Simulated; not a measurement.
# NaGdS2, revPBE0: a self-consistent calculation at fixed positions

Program: an electronic-structure code (development build), plane waves with its own PAW datasets. The cell is strained, with displaced atoms. It was generated, and needn't be a real material.

## Input

Lengths are in Å, energies in eV and positions fractional. Keys for the starting density, mixing and convergence are left out.

```yaml
crystal:
  lattice:
    - [2.139487, 3.551221, -0.004327]
    - [-1.982803, 3.46076, -0.020464]
    - [-2.008392, 1.099801, 6.815903]
  atoms:
    - { symbol: Na, position: [0.927814, 0.008277, 0.954997] }
    - { symbol: Gd, position: [0.532348, 0.989002, 0.483043], spin: 7.0 }
    - { symbol: S, position: [0.217589, 0.59867, 0.729473] }
    - { symbol: S, position: [0.777522, 0.479731, 0.255787] }
kpoints:
  mp_grid: { grid: [3, 3, 2], shift: [0, 0, 0] }
magnetization:
  spin_polarized: true
scf:
  occupations: { method: fermi_dirac, width: 0.0114 }
hamiltonian:
  pseudopotentials: { kind: paw }
  xc: revpbe0
basis:
  ecutwfc: 420
```

## Result

The hybrid ran on the mesh above. Its free energy and density were then corrected to a 5×5×3 mesh, by adding the change that a revPBE run showed between the two meshes.

- Free energy: -12644.1087 eV per cell, -3161.0272 eV per atom (its zero depends on the PAW datasets)
- Valence electrons: 39
- k-points at the start of the run: 10
- Spin: collinear
- Total spin moment of the cell: about 7.0 μB

Electrons near each atom are the smooth valence density's integral over a sphere (radii in Å: Na 1.40, Gd 1.40, S 1.32). The spheres may overlap, only waves up to 11 Å⁻¹ are summed, and the values aren't ionic charges. The spin moments are the program's own, from other spheres that don't overlap.

| Atom | Electrons | Spin moment, μB |
|---|---|---|
| Na 1 | 8.29 | 0.00 |
| Gd 2 | 15.53 | 6.99 |
| S 3 | 5.41 | -0.03 |
| S 4 | 5.39 | -0.04 |

Long-wave Fourier components of the smooth valence density, as its integral over the cell times exp(-iG·r), in electrons:

| h k l | d, Å | Re | Im |
|---|---|---|---|
| 0 0 1 | 6.828 | -8.49 | 0.60 |
| 1 0 0 | 3.568 | -3.81 | 5.50 |
| 1 1 0 | 3.457 | -3.71 | 4.00 |
| 0 1 1 | 3.429 | -6.35 | -0.02 |
| 0 0 2 | 3.414 | 10.6 | 5.59 |
| 1 0 -1 | 3.411 | 11.1 | -2.12 |
| 0 1 0 | 3.309 | 12.4 | 1.88 |
| 1 1 1 | 3.307 | 10.3 | 5.26 |
| 1 0 1 | 2.962 | 20.2 | 3.78 |
| 1 1 -1 | 2.901 | 21.0 | -2.94 |
| 0 1 2 | 2.867 | 20.1 | 5.19 |
| 1 0 -2 | 2.709 | -2.33 | 3.14 |
| 0 1 -1 | 2.668 | -1.51 | -2.30 |
| 1 1 2 | 2.653 | -5.68 | 4.48 |

This state isn't known to be the ground state.
